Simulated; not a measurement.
# Ni2ZrCl6, HSE06: a self-consistent calculation at fixed positions

Program: an electronic-structure code (development build), plane waves with its own PAW datasets. The cell is a known structure type with other elements put in, at an estimated volume. It was generated, and needn't be a real material.

## Input

Lengths are in Å, energies in eV and positions fractional. Keys for the starting density, mixing and convergence are left out.

```yaml
crystal:
  lattice:
    - [0.0, 4.982768, 4.982768]
    - [4.982768, 0.0, 4.982768]
    - [4.982768, 4.982768, 0.0]
  atoms:
    - { symbol: Ni, position: [0.25, 0.25, 0.25] }
    - { symbol: Ni, position: [0.75, 0.75, 0.75] }
    - { symbol: Zr, position: [0.5, 0.5, 0.5] }
    - { symbol: Cl, position: [0.2893, 0.7107, 0.2893] }
    - { symbol: Cl, position: [0.2893, 0.7107, 0.7107] }
    - { symbol: Cl, position: [0.7107, 0.2893, 0.7107] }
    - { symbol: Cl, position: [0.7107, 0.2893, 0.2893] }
    - { symbol: Cl, position: [0.2893, 0.2893, 0.7107] }
    - { symbol: Cl, position: [0.7107, 0.7107, 0.2893] }
kpoints:
  mp_grid: { grid: [2, 2, 2], shift: [0, 0, 0] }
magnetization:
  spin_polarized: false
scf:
  occupations: { method: cold, width: 0.097 }
hamiltonian:
  pseudopotentials: { kind: paw }
  xc: hse06
basis:
  ecutwfc: 420
```

## Result

The hybrid ran on the mesh above. Its free energy and density were then corrected to a 3×3×3 mesh, by adding the change that a PBE run showed between the two meshes.

- Free energy: -22336.7398 eV per cell, -2481.8600 eV per atom (its zero depends on the PAW datasets)
- Valence electrons: 90
- k-points at the start of the run: 3
- Spin: not polarised

Electrons near each atom are the smooth valence density's integral over a sphere (radii in Å: Ni 1.38, Zr 1.40, Cl 1.28). The spheres may overlap, only waves up to 11 Å⁻¹ are summed, and the values aren't ionic charges.

| Atom | Electrons |
|---|---|
| Ni 1 | 16.64 |
| Ni 2 | 16.64 |
| Zr 3 | 12.08 |
| Cl 4 | 6.51 |
| Cl 5 | 6.51 |
| Cl 6 | 6.51 |
| Cl 7 | 6.51 |
| Cl 8 | 6.51 |
| Cl 9 | 6.51 |

Long-wave Fourier components of the smooth valence density, as its integral over the cell times exp(-iG·r), in electrons:

| h k l | d, Å | Re | Im |
|---|---|---|---|
| 0 0 1 | 5.754 | -18.1 | 0.00 |
| 0 1 0 | 5.754 | -18.1 | 0.00 |
| 1 0 0 | 5.754 | -18.1 | 0.00 |
| 1 1 1 | 5.754 | -18.1 | 0.00 |
| 0 1 1 | 4.983 | -10.3 | 0.00 |
| 1 0 1 | 4.983 | -10.3 | 0.00 |
| 1 1 0 | 4.983 | -10.3 | 0.00 |
| 0 1 -1 | 3.523 | 29.4 | 0.00 |
| 1 0 -1 | 3.523 | 29.4 | 0.00 |
| 1 1 2 | 3.523 | 29.4 | 0.00 |
| 1 2 1 | 3.523 | 29.4 | 0.00 |
| 1 -1 0 | 3.523 | 29.4 | 0.00 |
| 2 1 1 | 3.523 | 29.4 | 0.00 |
| 0 1 2 | 3.005 | -4.63 | 0.00 |

This state isn't known to be the ground state.
